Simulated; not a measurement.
# Pt3Er, r2SCAN +U: a self-consistent calculation at fixed positions

Program: an electronic-structure code (development build), plane waves with its own PAW datasets. The cell is a known structure type with other elements put in, then strained and with its atoms displaced. It was generated, and needn't be a real material.

## Input

Lengths are in Å, energies in eV and positions fractional. Keys for the starting density, mixing and convergence are left out.

```yaml
crystal:
  lattice:
    - [4.043708, 0.008479, -0.005715]
    - [0.008479, 4.081715, -0.024316]
    - [-0.005715, -0.024316, 4.057474]
  atoms:
    - { symbol: Pt, position: [0.993195, 0.478494, 0.53075] }
    - { symbol: Pt, position: [0.503524, 0.066602, 0.446396] }
    - { symbol: Pt, position: [0.484744, 0.500519, 0.057143] }
    - { symbol: Er, position: [0.956339, 0.983738, 0.004278] }
kpoints:
  mp_grid: { grid: [5, 5, 5], shift: [0.0, 0.0, 0.0] }
magnetization:
  spin_polarized: false
scf:
  occupations: { method: gaussian, width: 0.1232 }
hamiltonian:
  pseudopotentials: { kind: paw }
  xc: r2scan
  hubbard:
    projectors: all-electron-ortho-atomic
    sites: [{ species: Er, l: f, u_eff: 3.73 }]
basis:
  ecutwfc: 500
```

## Result

- Free energy: -49707.9059 eV per cell, -12426.9765 eV per atom (its zero depends on the PAW datasets)
- Energy extrapolated to zero smearing: -49707.8774 eV per cell
- Valence electrons: 76
- k-points at the start of the run: 63
- Spin: not polarised

Electrons near each atom are the smooth valence density's integral over a sphere (radii in Å: Pt 1.40, Er 1.40). The spheres may overlap, only waves up to 11 Å⁻¹ are summed, and the values aren't ionic charges.

| Atom | Electrons |
|---|---|
| Pt 1 | 17.14 |
| Pt 2 | 17.31 |
| Pt 3 | 17.24 |
| Er 4 | 20.35 |

Eigenvalues of the Hubbard occupation matrices (for one spin):

- Er 4 4f: 0.01 0.77 0.99 0.99 1.00 1.00 1.00

Long-wave Fourier components of the smooth valence density, as its integral over the cell times exp(-iG·r), in electrons:

| h k l | d, Å | Re | Im |
|---|---|---|---|
| 0 1 0 | 4.082 | 2.45 | -5.54 |
| 0 0 1 | 4.057 | 3.74 | -7.09 |
| 1 0 0 | 4.044 | 3.02 | 4.24 |
| 0 1 -1 | 2.895 | 6.51 | 8.81 |
| 1 1 0 | 2.879 | 3.80 | 8.78 |
| 1 0 -1 | 2.868 | 3.70 | -6.51 |
| 1 -1 0 | 2.867 | 4.26 | 0.41 |
| 0 1 1 | 2.860 | 4.36 | 4.94 |
| 1 0 1 | 2.860 | 3.22 | 11.0 |
| 1 1 -1 | 2.359 | 32.1 | 5.54 |
| 1 -1 1 | 2.348 | 33.8 | 2.81 |
| 1 1 1 | 2.336 | 35.4 | 1.00 |
| 1 -1 -1 | 2.334 | 35.2 | 7.24 |
| 0 2 0 | 2.041 | 27.6 | -1.13 |

This state isn't known to be the ground state.
